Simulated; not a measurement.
# Pt4Zn2, r2SCAN: a self-consistent calculation at fixed positions

Program: an electronic-structure code (development build), plane waves with its own PAW datasets. The cell is a known structure type with other elements put in, at an estimated volume. It was generated, and needn't be a real material.

## Input

Lengths are in Å, energies in eV and positions fractional. Keys for the starting density, mixing and convergence are left out.

```yaml
crystal:
  lattice:
    - [0.0, 3.554386, 3.554386]
    - [3.554386, 0.0, 3.554386]
    - [3.554386, 3.554386, 0.0]
  atoms:
    - { symbol: Pt, position: [0.625, 0.625, 0.625] }
    - { symbol: Pt, position: [0.125, 0.625, 0.625] }
    - { symbol: Pt, position: [0.625, 0.625, 0.125] }
    - { symbol: Pt, position: [0.625, 0.125, 0.625] }
    - { symbol: Zn, position: [0.0, 0.0, 0.0] }
    - { symbol: Zn, position: [0.25, 0.25, 0.25] }
kpoints:
  mp_grid: { grid: [5, 5, 5], shift: [0.0, 0.0, 0.0] }
magnetization:
  spin_polarized: false
scf:
  occupations: { method: fermi_dirac, width: 0.0367 }
  lower_state_search: "off"
hamiltonian:
  pseudopotentials: { kind: paw }
  xc: r2scan
basis:
  ecutwfc: 500
```

## Result

- Free energy: -56797.5828 eV per cell, -9466.2638 eV per atom (its zero depends on the PAW datasets)
- Energy extrapolated to zero smearing: -56797.5623 eV per cell
- Valence electrons: 96
- k-points at the start of the run: 10
- Spin: not polarised

Electrons near each atom are the smooth valence density's integral over a sphere (radii in Å: Pt 1.40, Zn 1.40). The spheres may overlap, only waves up to 11 Å⁻¹ are summed, and the values aren't ionic charges.

| Atom | Electrons |
|---|---|
| Pt 1 | 17.47 |
| Pt 2 | 17.47 |
| Pt 3 | 17.47 |
| Pt 4 | 17.47 |
| Zn 5 | 11.06 |
| Zn 6 | 11.06 |

Long-wave Fourier components of the smooth valence density, as its integral over the cell times exp(-iG·r), in electrons:

| h k l | d, Å | Re | Im |
|---|---|---|---|
| 1 1 1 | 4.104 | -9.55 | -9.55 |
| 0 1 0 | 4.104 | -9.55 | 9.55 |
| 1 0 0 | 4.104 | -9.55 | 9.55 |
| 0 0 1 | 4.104 | -9.55 | 9.55 |
| 0 1 -1 | 2.513 | 15.0 | 0.00 |
| 1 0 -1 | 2.513 | 15.0 | 0.00 |
| 1 1 2 | 2.513 | 15.0 | 0.00 |
| 1 2 1 | 2.513 | 15.0 | 0.00 |
| 1 -1 0 | 2.513 | 15.0 | 0.00 |
| 2 1 1 | 2.513 | 15.0 | 0.00 |
| 0 1 2 | 2.143 | 16.9 | 16.9 |
| 0 2 1 | 2.143 | 16.9 | 16.9 |
| 1 0 2 | 2.143 | 16.9 | 16.9 |
| 1 2 2 | 2.143 | 16.9 | -16.9 |

This state isn't known to be the ground state.
